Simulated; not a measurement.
# MoI, Hartree-Fock: a self-consistent calculation at fixed positions

Program: an electronic-structure code (development build), plane waves with its own PAW datasets. The cell is a known structure type with other elements put in, at an estimated volume. It was generated, and needn't be a real material.

## Input

Lengths are in Å, energies in eV and positions fractional. Keys for the starting density, mixing and convergence are left out.

```yaml
crystal:
  lattice:
    - [0.0, 3.10862738, 3.10862738]
    - [3.10862738, 0.0, 3.10862738]
    - [3.10862738, 3.10862738, 0.0]
  atoms:
    - { symbol: Mo, position: [0.25, 0.25, 0.25], spin: 2.0 }
    - { symbol: I, position: [0.0, 0.0, 0.0] }
kpoints:
  mp_grid: { grid: [5, 5, 5], shift: [0, 0, 0] }
magnetization:
  spin_polarized: true
scf:
  occupations: { method: fermi_dirac }
hamiltonian:
  pseudopotentials: { kind: paw }
  xc: hf
basis:
  ecutwfc: 420
```

## Result

- Free energy: -12354.3384 eV per cell, -6177.1692 eV per atom (its zero depends on the PAW datasets)
- Energy extrapolated to zero smearing: -12354.3384 eV per cell
- Valence electrons: 31
- k-points at the start of the run: 10
- Spin: collinear
- Total spin moment of the cell: about 5.0 μB

Electrons near each atom are the smooth valence density's integral over a sphere (radii in Å: Mo 1.40, I 1.40). The spheres may overlap, only waves up to 11 Å⁻¹ are summed, and the values aren't ionic charges. The spin moments are the program's own, from other spheres that don't overlap.

| Atom | Electrons | Spin moment, μB |
|---|---|---|
| Mo 1 | 12.67 | 3.55 |
| I 2 | 15.41 | 0.02 |

Long-wave Fourier components of the smooth valence density, as its integral over the cell times exp(-iG·r), in electrons:

| h k l | d, Å | Re | Im |
|---|---|---|---|
| 0 0 1 | 3.590 | 11.6 | -9.16 |
| 0 1 0 | 3.590 | 11.6 | -9.16 |
| 1 0 0 | 3.590 | 11.6 | -9.16 |
| 1 1 1 | 3.590 | 11.6 | 9.16 |
| 0 1 1 | 3.109 | 2.32 | 0.00 |
| 1 0 1 | 3.109 | 2.32 | 0.00 |
| 1 1 0 | 3.109 | 2.32 | 0.00 |
| 0 1 -1 | 2.198 | 12.6 | 0.00 |
| 1 0 -1 | 2.198 | 12.6 | 0.00 |
| 1 1 2 | 2.198 | 12.6 | 0.00 |
| 1 2 1 | 2.198 | 12.6 | 0.00 |
| 1 -1 0 | 2.198 | 12.6 | 0.00 |
| 2 1 1 | 2.198 | 12.6 | 0.00 |
| 1 1 -1 | 1.875 | 5.88 | -3.94 |

This state isn't known to be the ground state.
